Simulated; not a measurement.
# Ru4Sr2, PBE: a self-consistent calculation at fixed positions

Program: an electronic-structure code (development build), plane waves with its own PAW datasets. The cell is a known structure type with other elements put in, then strained and with its atoms displaced. It was generated, and needn't be a real material.

## Input

Lengths are in Å, energies in eV and positions fractional. Keys for the starting density, mixing and convergence are left out.

```yaml
crystal:
  lattice:
    - [0.040547, 3.805951, 3.779214]
    - [3.79175, 0.030555, 3.789207]
    - [3.824276, 3.848469, -0.001971]
  atoms:
    - { symbol: Ru, position: [0.640856, 0.630078, 0.619206] }
    - { symbol: Ru, position: [0.133333, 0.651949, 0.603019] }
    - { symbol: Ru, position: [0.658478, 0.617168, 0.100284] }
    - { symbol: Ru, position: [0.576062, 0.117294, 0.634429] }
    - { symbol: Sr, position: [0.943605, 0.003837, 0.044911] }
    - { symbol: Sr, position: [0.222973, 0.264549, 0.23704] }
kpoints:
  mp_grid: { grid: [4, 4, 4], shift: [0.5, 0.5, 0.5] }
magnetization:
  spin_polarized: false
scf:
  occupations: { method: fermi_dirac }
  lower_state_search: "off"
hamiltonian:
  pseudopotentials: { kind: paw }
  xc: pbe
basis:
  ecutwfc: 420
```

## Result

- Free energy: -30600.1800 eV per cell, -5100.0300 eV per atom (its zero depends on the PAW datasets)
- Energy extrapolated to zero smearing: -30600.0121 eV per cell
- Valence electrons: 84
- k-points at the start of the run: 32
- Spin: not polarised

Electrons near each atom are the smooth valence density's integral over a sphere (radii in Å: Ru 1.40, Sr 1.40). The spheres may overlap, only waves up to 11 Å⁻¹ are summed, and the values aren't ionic charges.

| Atom | Electrons |
|---|---|
| Ru 1 | 15.24 |
| Ru 2 | 15.20 |
| Ru 3 | 15.24 |
| Ru 4 | 15.22 |
| Sr 5 | 8.36 |
| Sr 6 | 8.33 |

Long-wave Fourier components of the smooth valence density, as its integral over the cell times exp(-iG·r), in electrons:

| h k l | d, Å | Re | Im |
|---|---|---|---|
| 0 0 1 | 4.411 | -10.3 | 9.47 |
| 1 1 1 | 4.408 | -9.02 | -13.0 |
| 0 1 0 | 4.362 | -9.66 | 12.4 |
| 1 0 0 | 4.346 | -9.98 | 12.3 |
| 1 0 1 | 3.811 | 1.95 | -0.73 |
| 0 1 1 | 3.787 | -2.82 | -1.96 |
| 1 1 0 | 3.785 | -5.17 | 0.70 |
| 1 1 2 | 2.713 | 7.62 | 1.77 |
| 0 1 -1 | 2.690 | 7.37 | -2.87 |
| 2 1 1 | 2.682 | 5.91 | 8.74 |
| 1 2 1 | 2.680 | 8.14 | -3.19 |
| 1 0 -1 | 2.674 | 7.08 | 9.32 |
| 1 -1 0 | 2.661 | 7.42 | -3.41 |
| 1 0 2 | 2.309 | 12.0 | 12.7 |

This state isn't known to be the ground state.
